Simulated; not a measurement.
# O3PbTi, PBE +U with spin-orbit coupling: a self-consistent calculation at fixed positions

Program: an electronic-structure code (development build), plane waves with its own PAW datasets. The cell is strained, with displaced atoms. It was generated, and needn't be a real material.

## Input

Lengths are in Å, energies in eV and positions fractional. Keys for the starting density, mixing and convergence are left out.

```yaml
crystal:
  lattice:
    - [3.87679087, 0.00773323, 0.04503878]
    - [0.00773323, 3.97600333, -0.12393601]
    - [0.04770264, -0.13126633, 4.04729463]
  atoms:
    - { symbol: O, position: [0.48519867, 0.99088915, 0.61649808] }
    - { symbol: O, position: [0.0109805, 0.51382603, 0.61126434] }
    - { symbol: O, position: [0.50696602, 0.51528041, 0.12450942] }
    - { symbol: Pb, position: [0.98988971, 0.99695249, 0.00347582] }
    - { symbol: Ti, position: [0.49198092, 0.49339973, 0.52337689], spin: 1, spin_axis: [0.01178, -0.03241, 0.99941] }
kpoints:
  mp_grid: { grid: [5, 5, 5], shift: [0.0, 0.0, 0.5] }
magnetization:
  noncollinear: true
  spin_orbit: true
scf:
  occupations: { method: fermi_dirac }
hamiltonian:
  pseudopotentials: { kind: paw_fr }
  xc: pbe
  hubbard:
    projectors: all-electron-ortho-atomic
    sites: [{ species: Ti, l: d, u_eff: 1.58 }]
basis:
  ecutwfc: 420
```

## Result

- Free energy: -16148.9931 eV per cell, -3229.7986 eV per atom (its zero depends on the PAW datasets)
- Energy extrapolated to zero smearing: -16148.9931 eV per cell
- Valence electrons: 44
- k-points at the start of the run: 125
- Spin: spinor wavefunctions, with every site's spin moment under 0.01 μB

Electrons near each atom are the smooth valence density's integral over a sphere (radii in Å: O 0.95, Pb 1.40, Ti 1.40). The spheres may overlap, only waves up to 11 Å⁻¹ are summed, and the values aren't ionic charges.

| Atom | Electrons |
|---|---|
| O 1 | 5.70 |
| O 2 | 5.73 |
| O 3 | 5.83 |
| Pb 4 | 11.88 |
| Ti 5 | 12.53 |

Eigenvalues of the Hubbard occupation matrices (spin and orbital together):

- Ti 5 3d: 0.14 0.14 0.21 0.21 0.22 0.22 0.27 0.27 0.32 0.32

Long-wave Fourier components of the smooth valence density, as the integral over the cell of the density times exp(-iG·r), in electrons:

| h k l | d, Å | Re | Im |
|---|---|---|---|
| 0 0 1 | 4.040 | -3.27 | 4.16 |
| 0 1 0 | 3.970 | -4.28 | 1.05 |
| 1 0 0 | 3.876 | -4.31 | -0.46 |
| 0 1 -1 | 2.926 | 11.3 | -1.81 |
| 1 0 1 | 2.831 | 11.3 | 3.24 |
| 1 1 0 | 2.780 | 9.34 | 0.61 |
| 1 -1 0 | 2.766 | 9.27 | 0.39 |
| 1 0 -1 | 2.765 | 9.69 | -0.32 |
| 0 1 1 | 2.746 | 10.4 | 2.14 |
| 1 -1 1 | 2.351 | 8.29 | -6.33 |
| 1 1 -1 | 2.321 | 8.25 | 6.18 |
| 1 1 1 | 2.261 | 7.10 | -6.91 |
| 1 -1 -1 | 2.220 | 7.14 | 6.83 |
| 0 0 2 | 2.020 | 9.79 | -10.8 |

This state isn't known to be the ground state.
